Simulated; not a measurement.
# BrBi2O4Yb, LDA +U: a self-consistent calculation at fixed positions

Program: an electronic-structure code (development build), plane waves with its own PAW datasets. The cell is strained, with displaced atoms. It was generated, and needn't be a real material.

## Input

Lengths are in Å, energies in eV and positions fractional. Keys for the starting density, mixing and convergence are left out.

```yaml
crystal:
  lattice:
    - [3.79564, -0.020345, 0.083002]
    - [-0.020345, 3.90053, 0.003222]
    - [0.19689, 0.007643, 8.877613]
  atoms:
    - { symbol: Br, position: [0.027545, 0.96797, 0.513845] }
    - { symbol: Bi, position: [0.492671, 0.460258, 0.727131] }
    - { symbol: Bi, position: [0.47382, 0.503815, 0.28026] }
    - { symbol: O, position: [0.507175, 0.00195, 0.842902] }
    - { symbol: O, position: [0.021776, 0.542961, 0.86701] }
    - { symbol: O, position: [0.48477, 0.010114, 0.143411] }
    - { symbol: O, position: [0.969529, 0.51759, 0.159694] }
    - { symbol: Yb, position: [0.988258, 0.989137, 0.0117] }
kpoints:
  mp_grid: { grid: [5, 5, 2], shift: [0.5, 0.5, 0.0] }
magnetization:
  spin_polarized: true
scf:
  occupations: { method: cold, width: 0.0104 }
hamiltonian:
  pseudopotentials: { kind: paw }
  xc: lda
  hubbard:
    projectors: all-electron-ortho-atomic
    sites: [{ species: Yb, l: f, u_eff: 5.94 }]
    double_counting: amf
basis:
  ecutwfc: 420
```

## Result

- Free energy: -42653.5212 eV per cell, -5331.6902 eV per atom (its zero depends on the PAW datasets)
- Energy extrapolated to zero smearing: -42653.5212 eV per cell
- Valence electrons: 85
- k-points at the start of the run: 26
- Spin: collinear
- Total spin moment of the cell: about -1.0 μB

Electrons near each atom are the smooth valence density's integral over a sphere (radii in Å: Br 1.40, Bi 1.40, O 0.95, Yb 1.40). The spheres may overlap, only waves up to 11 Å⁻¹ are summed, and the values aren't ionic charges. The spin moments are the program's own, from other spheres that don't overlap.

| Atom | Electrons | Spin moment, μB |
|---|---|---|
| Br 1 | 6.07 | 0.00 |
| Bi 2 | 12.84 | 0.00 |
| Bi 3 | 12.78 | 0.00 |
| O 4 | 5.69 | 0.00 |
| O 5 | 5.67 | 0.00 |
| O 6 | 5.69 | 0.00 |
| O 7 | 5.71 | 0.00 |
| Yb 8 | 22.11 | -0.98 |

Eigenvalues of the Hubbard occupation matrices (spin up; spin down):

- Yb 8 4f: 0.02 1.00 1.00 1.00 1.00 1.00 1.00; 1.00 1.00 1.00 1.00 1.00 1.00 1.00

Long-wave Fourier components of the smooth valence density, as its integral over the cell times exp(-iG·r), in electrons:

| h k l | d, Å | Re | Im |
|---|---|---|---|
| 0 0 1 | 8.871 | 25.6 | -1.26 |
| 0 0 2 | 4.436 | -2.31 | -2.53 |
| 0 1 0 | 3.900 | 3.57 | 1.48 |
| 1 0 0 | 3.793 | 3.12 | -1.34 |
| 0 1 1 | 3.573 | 18.9 | 1.76 |
| 0 1 -1 | 3.568 | 15.4 | 1.59 |
| 1 0 1 | 3.544 | 17.1 | 0.26 |
| 1 0 -1 | 3.433 | 17.3 | 4.03 |
| 0 0 3 | 2.957 | 4.06 | -2.36 |
| 1 0 2 | 2.947 | 34.7 | -0.88 |
| 0 1 2 | 2.932 | 30.9 | -1.05 |
| 0 1 -2 | 2.926 | 33.4 | 6.99 |
| 1 0 -2 | 2.822 | 30.9 | 4.52 |
| 1 -1 0 | 2.734 | 14.8 | -3.25 |

This state isn't known to be the ground state.
